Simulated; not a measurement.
# O6W2, PBE with spin-orbit coupling: a self-consistent calculation at fixed positions

Program: an electronic-structure code (development build), plane waves with its own PAW datasets. The cell is strained, with displaced atoms. It was generated, and needn't be a real material.

## Input

Lengths are in Å, energies in eV and positions fractional. Keys for the starting density, mixing and convergence are left out.

```yaml
crystal:
  lattice:
    - [5.47760908, -0.00406476, 0.01391621]
    - [-0.00406476, 5.48467979, -0.0002364]
    - [0.00937679, -0.00015928, 3.6824397]
  atoms:
    - { symbol: O, position: [0.2598708, 0.26723831, 0.48536317] }
    - { symbol: O, position: [0.73532645, 0.73995033, 0.51694948] }
    - { symbol: W, position: [0.23534812, 0.25387431, 0.95012871], spin: 1, spin_axis: [0.00255, -4.0e-05, 1.0] }
    - { symbol: W, position: [0.75746552, 0.75041454, 0.07486516], spin: 1, spin_axis: [0.00255, -4.0e-05, 1.0] }
    - { symbol: O, position: [0.99918458, 0.00408322, 0.00820845] }
    - { symbol: O, position: [0.51468559, 0.02507396, 0.02225349] }
    - { symbol: O, position: [0.48427815, 0.48931962, 0.99000648] }
    - { symbol: O, position: [0.99919814, 0.48517424, 0.01610284] }
kpoints:
  mp_grid: { grid: [4, 4, 5], shift: [0.0, 0.5, 0.0] }
magnetization:
  noncollinear: true
  spin_orbit: true
scf:
  occupations: { method: gaussian, width: 0.0195 }
hamiltonian:
  pseudopotentials: { kind: paw_fr }
  xc: pbe
basis:
  ecutwfc: 420
```

## Result

- Free energy: -24224.1429 eV per cell, -3028.0179 eV per atom (its zero depends on the PAW datasets)
- Energy extrapolated to zero smearing: -24224.1429 eV per cell
- Valence electrons: 64
- k-points at the start of the run: 80
- Spin: spinor wavefunctions, with every site's spin moment under 0.01 μB

Electrons near each atom are the smooth valence density's integral over a sphere (radii in Å: O 0.95, W 1.40). The spheres may overlap, only waves up to 11 Å⁻¹ are summed, and the values aren't ionic charges.

| Atom | Electrons |
|---|---|
| O 1 | 5.94 |
| O 2 | 6.00 |
| W 3 | 13.97 |
| W 4 | 13.59 |
| O 5 | 5.79 |
| O 6 | 5.68 |
| O 7 | 5.73 |
| O 8 | 5.82 |

Long-wave Fourier components of the smooth valence density, as its integral over the cell times exp(-iG·r), in electrons:

| h k l | d, Å | Re | Im |
|---|---|---|---|
| 0 1 0 | 5.485 | -1.22 | -1.96 |
| 1 0 0 | 5.478 | 0.61 | -0.02 |
| 1 -1 0 | 3.879 | 27.8 | 1.49 |
| 1 1 0 | 3.873 | -27.5 | 1.44 |
| 0 0 1 | 3.682 | 25.7 | -2.32 |
| 1 0 1 | 3.063 | 6.48 | -0.68 |
| 0 1 -1 | 3.057 | -4.00 | -1.19 |
| 0 1 1 | 3.057 | 5.14 | -2.68 |
| 1 0 -1 | 3.049 | -3.07 | -0.05 |
| 0 2 0 | 2.742 | -4.54 | 0.60 |
| 2 0 0 | 2.739 | -4.27 | -0.68 |
| 1 -1 1 | 2.675 | 2.86 | 0.68 |
| 1 1 1 | 2.673 | -2.68 | 2.90 |
| 1 -1 -1 | 2.666 | 3.53 | 0.34 |

This state isn't known to be the ground state.
